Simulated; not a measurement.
# Au2Hf2O4, Hartree-Fock: a self-consistent calculation at fixed positions

Program: an electronic-structure code (development build), plane waves with its own PAW datasets. The cell is a known structure type with other elements put in, then strained and with its atoms displaced. It was generated, and needn't be a real material.

## Input

Lengths are in Å, energies in eV and positions fractional. Keys for the starting density, mixing and convergence are left out.

```yaml
crystal:
  lattice:
    - [3.388075, 3.268023, -0.017481]
    - [3.366595, -3.246139, 0.031697]
    - [3.277779, 0.042198, -4.179221]
  atoms:
    - { symbol: Au, position: [0.154555, 0.890741, 0.723851] }
    - { symbol: Au, position: [0.877482, 0.152653, 0.24143] }
    - { symbol: Hf, position: [0.605849, 0.381411, 0.73024] }
    - { symbol: Hf, position: [0.409214, 0.656349, 0.245931] }
    - { symbol: O, position: [0.694899, 0.84333, 0.75037] }
    - { symbol: O, position: [0.11993, 0.285546, 0.759569] }
    - { symbol: O, position: [0.298268, 0.154316, 0.21474] }
    - { symbol: O, position: [0.834459, 0.672027, 0.266689] }
kpoints:
  mp_grid: { grid: [3, 3, 3], shift: [0, 0, 0] }
magnetization:
  spin_polarized: false
scf:
  occupations: { method: fermi_dirac }
hamiltonian:
  pseudopotentials: { kind: paw }
  xc: hf
basis:
  ecutwfc: 420
```

## Result

The hybrid ran on the mesh above. Its free energy and density were then corrected to a 5×4×4 mesh, by adding the change that a PBE run showed between the two meshes.

- Free energy: -59459.5679 eV per cell, -7432.4460 eV per atom (its zero depends on the PAW datasets)
- Valence electrons: 114
- k-points at the start of the run: 14
- Spin: not polarised

Electrons near each atom are the smooth valence density's integral over a sphere (radii in Å: Au 1.40, Hf 1.40, O 0.95). The spheres may overlap, only waves up to 11 Å⁻¹ are summed, and the values aren't ionic charges.

| Atom | Electrons |
|---|---|
| Au 1 | 18.52 |
| Au 2 | 18.50 |
| Hf 3 | 24.09 |
| Hf 4 | 23.91 |
| O 5 | 5.95 |
| O 6 | 5.99 |
| O 7 | 6.01 |
| O 8 | 6.00 |

Long-wave Fourier components of the smooth valence density, as its integral over the cell times exp(-iG·r), in electrons:

| h k l | d, Å | Re | Im |
|---|---|---|---|
| 0 0 1 | 4.186 | -2.83 | 0.01 |
| 0 1 0 | 4.130 | -4.34 | 0.19 |
| 1 0 0 | 4.114 | -11.5 | 0.44 |
| 1 0 1 | 4.088 | -2.30 | -1.26 |
| 0 1 1 | 4.030 | 11.3 | -1.38 |
| 1 1 1 | 3.376 | -11.4 | 1.40 |
| 1 -1 0 | 3.257 | 10.7 | 0.43 |
| 1 1 0 | 2.662 | 35.2 | -12.6 |
| 1 1 2 | 2.595 | -35.1 | 3.38 |
| 1 -1 1 | 2.589 | 37.6 | 7.09 |
| 1 -1 -1 | 2.552 | -36.7 | 1.42 |
| 0 1 -1 | 2.427 | -8.11 | -1.40 |
| 1 0 -1 | 2.408 | 4.05 | -0.92 |
| 1 0 2 | 2.393 | 7.02 | 1.14 |

This state isn't known to be the ground state.
